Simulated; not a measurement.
# P2Sr2Ag2, r2SCAN: a self-consistent calculation at fixed positions

Program: an electronic-structure code (development build), plane waves with its own PAW datasets. The cell is strained, with displaced atoms. It was generated, and needn't be a real material.

## Input

Lengths are in Å, energies in eV and positions fractional. Keys for the starting density, mixing and convergence are left out.

```yaml
crystal:
  lattice:
    - [4.408079, -0.038493, -0.127958]
    - [-2.237375, 3.787787, -0.037446]
    - [-0.238852, -0.218612, 8.362011]
  atoms:
    - { symbol: P, position: [0.3739, 0.684876, 0.237432] }
    - { symbol: P, position: [0.64667, 0.373185, 0.747188] }
    - { symbol: Sr, position: [0.012783, 0.977931, 0.023045] }
    - { symbol: Sr, position: [0.991937, 0.035164, 0.488186] }
    - { symbol: Ag, position: [0.358216, 0.696128, 0.734729] }
    - { symbol: Ag, position: [0.594707, 0.326478, 0.236657] }
kpoints:
  mp_grid: { grid: [5, 5, 2], shift: [0.0, 0.5, 0.0] }
magnetization:
  spin_polarized: false
scf:
  occupations: { method: fermi_dirac }
  lower_state_search: "off"
hamiltonian:
  pseudopotentials: { kind: paw }
  xc: r2scan
basis:
  ecutwfc: 500
```

## Result

- Free energy: -23840.7056 eV per cell, -3973.4509 eV per atom (its zero depends on the PAW datasets)
- Energy extrapolated to zero smearing: -23840.7015 eV per cell
- Valence electrons: 68
- k-points at the start of the run: 26
- Spin: not polarised

Electrons near each atom are the smooth valence density's integral over a sphere (radii in Å: P 1.39, Sr 1.40, Ag 1.40). The spheres may overlap, only waves up to 11 Å⁻¹ are summed, and the values aren't ionic charges.

| Atom | Electrons |
|---|---|
| P 1 | 4.79 |
| P 2 | 4.57 |
| Sr 3 | 8.09 |
| Sr 4 | 8.04 |
| Ag 5 | 18.25 |
| Ag 6 | 18.39 |

Long-wave Fourier components of the smooth valence density, as the integral over the cell of the density times exp(-iG·r), in electrons:

| h k l | d, Å | Re | Im |
|---|---|---|---|
| 0 0 1 | 8.342 | 0.00 | -1.84 |
| 0 0 2 | 4.171 | -23.7 | -6.95 |
| 1 -1 0 | 3.833 | 0.68 | -1.91 |
| 1 0 0 | 3.768 | -13.1 | -3.13 |
| 0 1 0 | 3.764 | -3.10 | 0.95 |
| 1 0 -1 | 3.537 | -15.1 | -1.02 |
| 1 -1 -1 | 3.514 | 21.5 | 1.58 |
| 0 1 -1 | 3.502 | 21.2 | -0.03 |
| 1 -1 1 | 3.453 | -20.3 | -10.9 |
| 0 1 1 | 3.364 | -21.2 | -0.23 |
| 1 0 1 | 3.339 | 14.4 | 2.61 |
| 1 0 -2 | 2.909 | 29.5 | -0.44 |
| 0 1 -2 | 2.872 | 18.8 | -2.60 |
| 1 -1 -2 | 2.856 | 17.0 | 1.11 |

This state isn't known to be the ground state.
